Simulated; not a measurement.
# CoCl2, HSE06: a self-consistent calculation at fixed positions

Program: an electronic-structure code (development build), plane waves with its own PAW datasets. The cell is a known structure type with other elements put in, at an estimated volume. It was generated, and needn't be a real material.

## Input

Lengths are in Å, energies in eV and positions fractional. Keys for the starting density, mixing and convergence are left out.

```yaml
crystal:
  lattice:
    - [1.76842231, 3.06299377, 0.0]
    - [-1.76842231, 3.06299377, 0.0]
    - [0.0, 0.0, 5.85268037]
  atoms:
    - { symbol: Co, position: [0.0, 0.0, 0.0], spin: 3.0 }
    - { symbol: Cl, position: [0.33333, 0.33334, 0.25] }
    - { symbol: Cl, position: [0.66667, 0.66666, 0.75] }
kpoints:
  mp_grid: { grid: [6, 6, 3], shift: [0, 0, 0] }
magnetization:
  spin_polarized: true
scf:
  occupations: { method: fermi_dirac }
hamiltonian:
  pseudopotentials: { kind: paw }
  xc: hse06
basis:
  ecutwfc: 420
```

## Result

- Free energy: -7287.9912 eV per cell, -2429.3304 eV per atom (its zero depends on the PAW datasets)
- Energy extrapolated to zero smearing: -7287.9912 eV per cell
- Valence electrons: 31
- k-points at the start of the run: 17
- Spin: collinear
- Total spin moment of the cell: about 3.0 μB

Electrons near each atom are the smooth valence density's integral over a sphere (radii in Å: Co 1.39, Cl 1.28). The spheres may overlap, only waves up to 11 Å⁻¹ are summed, and the values aren't ionic charges. The spin moments are the program's own, from other spheres that don't overlap.

| Atom | Electrons | Spin moment, μB |
|---|---|---|
| Co 1 | 15.88 | 2.72 |
| Cl 2 | 6.25 | 0.10 |
| Cl 3 | 6.25 | 0.10 |

Long-wave Fourier components of the smooth valence density, as its integral over the cell times exp(-iG·r), in electrons:

| h k l | d, Å | Re | Im |
|---|---|---|---|
| 0 0 1 | 5.853 | 15.3 | 0.00 |
| 0 1 0 | 3.063 | 8.88 | 0.00 |
| 1 0 0 | 3.063 | 8.88 | 0.00 |
| 1 1 0 | 3.063 | 8.88 | 0.00 |
| 0 0 2 | 2.926 | 5.53 | 0.00 |
| 0 1 1 | 2.714 | 6.56 | 0.00 |
| 0 1 -1 | 2.714 | 16.9 | 0.00 |
| 1 0 1 | 2.714 | 6.56 | 0.00 |
| 1 0 -1 | 2.714 | 16.9 | 0.00 |
| 1 1 1 | 2.714 | 16.9 | 0.00 |
| 1 1 -1 | 2.714 | 6.56 | 0.00 |
| 0 1 2 | 2.116 | 11.7 | 0.00 |
| 0 1 -2 | 2.116 | 11.8 | 0.00 |
| 1 0 2 | 2.116 | 11.7 | 0.00 |

This state isn't known to be the ground state.
